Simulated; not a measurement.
# Al6Ni4La2, r2SCAN: a self-consistent calculation at fixed positions

Program: an electronic-structure code (development build), plane waves with its own PAW datasets. The cell is strained, with displaced atoms. It was generated, and needn't be a real material.

## Input

Lengths are in Å, energies in eV and positions fractional. Keys for the starting density, mixing and convergence are left out.

```yaml
crystal:
  lattice:
    - [5.302694, 3.984851, -0.054486]
    - [5.324378, -4.013009, -0.022012]
    - [0.038632, 0.021296, -5.298728]
  atoms:
    - { symbol: Al, position: [0.469897, 0.905946, 0.712122] }
    - { symbol: Al, position: [0.519515, 0.096539, 0.220403] }
    - { symbol: Al, position: [0.909328, 0.478679, 0.191382] }
    - { symbol: Al, position: [0.105721, 0.542533, 0.805226] }
    - { symbol: Ni, position: [0.20004, 0.206034, 0.015933] }
    - { symbol: Ni, position: [0.805343, 0.786472, 0.513223] }
    - { symbol: Ni, position: [0.851467, 0.800227, 0.9909] }
    - { symbol: Ni, position: [0.191994, 0.201164, 0.472383] }
    - { symbol: Al, position: [0.070021, 0.932064, 0.76153] }
    - { symbol: Al, position: [0.930654, 0.030616, 0.29521] }
    - { symbol: La, position: [0.637251, 0.377171, 0.796359] }
    - { symbol: La, position: [0.347465, 0.666568, 0.205538] }
kpoints:
  mp_grid: { grid: [3, 3, 4], shift: [0.5, 0.5, 0.0] }
magnetization:
  spin_polarized: false
scf:
  occupations: { method: fermi_dirac }
  lower_state_search: "off"
hamiltonian:
  pseudopotentials: { kind: paw }
  xc: r2scan
basis:
  ecutwfc: 500
```

## Result

- Free energy: -39157.6505 eV per cell, -3263.1375 eV per atom (its zero depends on the PAW datasets)
- Energy extrapolated to zero smearing: -39157.5568 eV per cell
- Valence electrons: 112
- k-points at the start of the run: 19
- Spin: not polarised

Electrons near each atom are the smooth valence density's integral over a sphere (radii in Å: Al 1.40, Ni 1.38, La 1.40). The spheres may overlap, only waves up to 11 Å⁻¹ are summed, and the values aren't ionic charges.

| Atom | Electrons |
|---|---|
| Al 1 | 2.09 |
| Al 2 | 2.14 |
| Al 3 | 2.26 |
| Al 4 | 2.37 |
| Ni 5 | 17.78 |
| Ni 6 | 17.72 |
| Ni 7 | 17.98 |
| Ni 8 | 17.62 |
| Al 9 | 2.38 |
| Al 10 | 2.27 |
| La 11 | 8.20 |
| La 12 | 8.25 |

Long-wave Fourier components of the smooth valence density, as its integral over the cell times exp(-iG·r), in electrons:

| h k l | d, Å | Re | Im |
|---|---|---|---|
| 0 1 0 | 6.407 | 11.8 | 2.34 |
| 1 0 0 | 6.373 | 19.8 | -3.24 |
| 1 1 0 | 5.313 | -36.1 | 2.28 |
| 0 0 1 | 5.298 | 5.38 | -2.14 |
| 1 0 1 | 4.105 | -10.5 | -3.56 |
| 0 1 1 | 4.087 | -2.15 | -2.45 |
| 0 1 -1 | 4.079 | -2.80 | 1.41 |
| 1 0 -1 | 4.044 | 13.9 | -1.82 |
| 1 -1 0 | 3.999 | 54.8 | -6.13 |
| 1 1 1 | 3.779 | 1.91 | 7.00 |
| 1 1 -1 | 3.725 | 9.02 | 3.01 |
| 1 2 0 | 3.245 | -49.8 | 4.54 |
| 2 1 0 | 3.232 | -52.3 | 8.21 |
| 1 -1 1 | 3.204 | 6.72 | -4.07 |

This state isn't known to be the ground state.
